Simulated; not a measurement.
# Nd4Au2P4O2, PBEsol +U: a self-consistent calculation at fixed positions

Program: an electronic-structure code (development build), plane waves with its own PAW datasets. The cell is disordered. It was generated, and needn't be a real material.

## Input

Lengths are in Å, energies in eV and positions fractional. Keys for the starting density, mixing and convergence are left out.

```yaml
crystal:
  lattice:
    - [6.013484, -0.671777, 0.636142]
    - [0.206145, 7.081088, 0.608996]
    - [-0.321795, -1.269277, 6.102174]
  atoms:
    - { symbol: Nd, position: [0.985631, 0.657082, 0.519198] }
    - { symbol: Nd, position: [0.099371, 0.495998, 0.987931] }
    - { symbol: Nd, position: [0.611664, 0.739937, 0.031244] }
    - { symbol: Nd, position: [0.972536, 0.088845, 0.254168] }
    - { symbol: Au, position: [0.367121, 0.14949, 0.877953] }
    - { symbol: Au, position: [0.641, 0.950439, 0.610517] }
    - { symbol: P, position: [0.693157, 0.371483, 0.781605] }
    - { symbol: P, position: [0.323344, 0.368808, 0.335053] }
    - { symbol: P, position: [0.439282, 0.547884, 0.639279] }
    - { symbol: P, position: [0.694222, 0.405861, 0.239649] }
    - { symbol: O, position: [0.214892, 0.867207, 0.963886] }
    - { symbol: O, position: [0.558319, 0.250595, 0.496767] }
kpoints:
  mp_grid: { grid: [3, 3, 3], shift: [0.0, 0.0, 0.5] }
magnetization:
  spin_polarized: false
scf:
  occupations: { method: fermi_dirac, width: 0.066 }
hamiltonian:
  pseudopotentials: { kind: paw }
  xc: pbesol
  hubbard:
    projectors: all-electron-ortho-atomic
    sites: [{ species: Nd, l: f, u_eff: 5.27 }]
basis:
  ecutwfc: 420
```

## Result

- Free energy: -59022.2823 eV per cell, -4918.5235 eV per atom (its zero depends on the PAW datasets)
- Energy extrapolated to zero smearing: -59022.2014 eV per cell
- Valence electrons: 126
- k-points at the start of the run: 14
- Spin: not polarised

Electrons near each atom are the smooth valence density's integral over a sphere (radii in Å: Nd 1.40, Au 1.40, P 1.39, O 0.95). The spheres may overlap, only waves up to 11 Å⁻¹ are summed, and the values aren't ionic charges.

| Atom | Electrons |
|---|---|
| Nd 1 | 11.62 |
| Nd 2 | 11.70 |
| Nd 3 | 11.62 |
| Nd 4 | 11.60 |
| Au 5 | 17.86 |
| Au 6 | 17.84 |
| P 7 | 4.57 |
| P 8 | 4.72 |
| P 9 | 4.61 |
| P 10 | 4.62 |
| O 11 | 5.45 |
| O 12 | 5.54 |

Eigenvalues of the Hubbard occupation matrices (for one spin):

- Nd 1 4f: 0.00 0.00 0.00 0.01 0.01 0.81 0.98
- Nd 2 4f: 0.01 0.01 0.01 0.01 0.01 0.79 0.97
- Nd 3 4f: 0.00 0.01 0.01 0.01 0.01 0.83 0.98
- Nd 4 4f: 0.00 0.00 0.00 0.01 0.01 0.84 0.97

Long-wave Fourier components of the smooth valence density, as the integral over the cell of the density times exp(-iG·r), in electrons:

| h k l | d, Å | Re | Im |
|---|---|---|---|
| 0 1 0 | 7.044 | 8.20 | -2.06 |
| 0 0 1 | 6.182 | 6.54 | 11.9 |
| 1 0 0 | 6.055 | -10.9 | 3.10 |
| 0 1 -1 | 4.938 | -1.89 | -9.24 |
| 1 -1 0 | 4.745 | -2.32 | -2.08 |
| 1 0 1 | 4.475 | 2.44 | -41.7 |
| 1 1 0 | 4.453 | -24.7 | 13.6 |
| 0 1 1 | 4.401 | -5.88 | 4.95 |
| 1 0 -1 | 4.191 | -3.85 | -1.68 |
| 1 -1 1 | 4.024 | 13.5 | -15.0 |
| 1 1 -1 | 3.656 | 3.80 | -0.81 |
| 1 1 1 | 3.571 | -14.4 | -41.1 |
| 1 -1 -1 | 3.549 | -3.17 | 7.39 |
| 0 2 0 | 3.522 | 4.46 | -9.51 |

This state isn't known to be the ground state. Spin polarisation was switched off, and a magnetic state may lie much lower.
